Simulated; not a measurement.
# LaRuF6, PBE with spin-orbit coupling: a self-consistent calculation at fixed positions

Program: an electronic-structure code (development build), plane waves with its own PAW datasets. The cell is a known structure type with other elements put in, at an estimated volume. It was generated, and needn't be a real material.

## Input

Lengths are in Å, energies in eV and positions fractional. Keys for the starting density, mixing and convergence are left out.

```yaml
crystal:
  lattice:
    - [3.605392, 2.081576, 2.261571]
    - [-3.605392, 2.081576, 2.261571]
    - [0.0, -4.163152, 2.261571]
  atoms:
    - { symbol: La, position: [0.5, 0.5, 0.5] }
    - { symbol: Ru, position: [0.0, 0.0, 0.0], spin: 2, spin_axis: [0.0, -0.87871, 0.47735] }
    - { symbol: F, position: [0.276, 0.916, 0.276] }
    - { symbol: F, position: [0.276, 0.276, 0.916] }
    - { symbol: F, position: [0.916, 0.276, 0.276] }
    - { symbol: F, position: [0.724, 0.084, 0.724] }
    - { symbol: F, position: [0.084, 0.724, 0.724] }
    - { symbol: F, position: [0.724, 0.724, 0.084] }
kpoints:
  mp_grid: { grid: [4, 4, 4], shift: [0.5, 0.5, 0.5] }
magnetization:
  noncollinear: true
  spin_orbit: true
scf:
  occupations: { method: fermi_dirac }
hamiltonian:
  pseudopotentials: { kind: paw_fr }
  xc: pbe
basis:
  ecutwfc: 420
```

## Result

- Free energy: -16989.3047 eV per cell, -2123.6631 eV per atom (its zero depends on the PAW datasets)
- Energy extrapolated to zero smearing: -16989.2363 eV per cell
- Valence electrons: 69
- k-points at the start of the run: 20
- Spin: spinor wavefunctions
- Total spin moment of the cell: about (0.0, 0.0, 1.0) μB

Electrons near each atom are the smooth valence density's integral over a sphere (radii in Å: La 1.40, Ru 1.40, F 0.96). The spheres may overlap, only waves up to 11 Å⁻¹ are summed, and the values aren't ionic charges. The spin moments are the program's own, under a smooth weight round each atom that overlaps its neighbours', so an atom can show some of a neighbour's spin and they needn't add up to the total.

| Atom | Electrons | Spin moment (x, y, z), μB |
|---|---|---|
| La 1 | 7.95 | 0.00, 0.00, -0.03 |
| Ru 2 | 17.10 | 0.00, 0.00, 0.68 |
| F 3 | 6.80 | 0.01, 0.00, 0.10 |
| F 4 | 6.80 | 0.00, 0.01, 0.10 |
| F 5 | 6.80 | -0.01, 0.00, 0.10 |
| F 6 | 6.80 | 0.01, 0.00, 0.10 |
| F 7 | 6.80 | -0.01, 0.00, 0.10 |
| F 8 | 6.80 | 0.00, 0.01, 0.10 |

Long-wave Fourier components of the smooth valence density, as its integral over the cell times exp(-iG·r), in electrons:

| h k l | d, Å | Re | Im |
|---|---|---|---|
| 0 0 1 | 4.595 | 12.7 | 0.00 |
| 0 1 0 | 4.595 | 12.7 | 0.00 |
| 1 0 0 | 4.595 | 12.7 | 0.00 |
| 0 1 -1 | 3.605 | 12.8 | 0.00 |
| 1 0 -1 | 3.605 | 12.8 | 0.00 |
| 1 -1 0 | 3.605 | 12.8 | 0.00 |
| 1 1 0 | 2.981 | 10.8 | 0.00 |
| 0 1 1 | 2.981 | 10.8 | 0.00 |
| 1 0 1 | 2.981 | 10.8 | 0.00 |
| 1 1 -1 | 2.836 | 16.8 | 0.00 |
| 1 -1 1 | 2.836 | 16.8 | 0.00 |
| 1 -1 -1 | 2.836 | 16.8 | 0.00 |
| 0 0 2 | 2.297 | -3.28 | 0.00 |
| 0 2 0 | 2.297 | -3.28 | 0.00 |

This state isn't known to be the ground state.
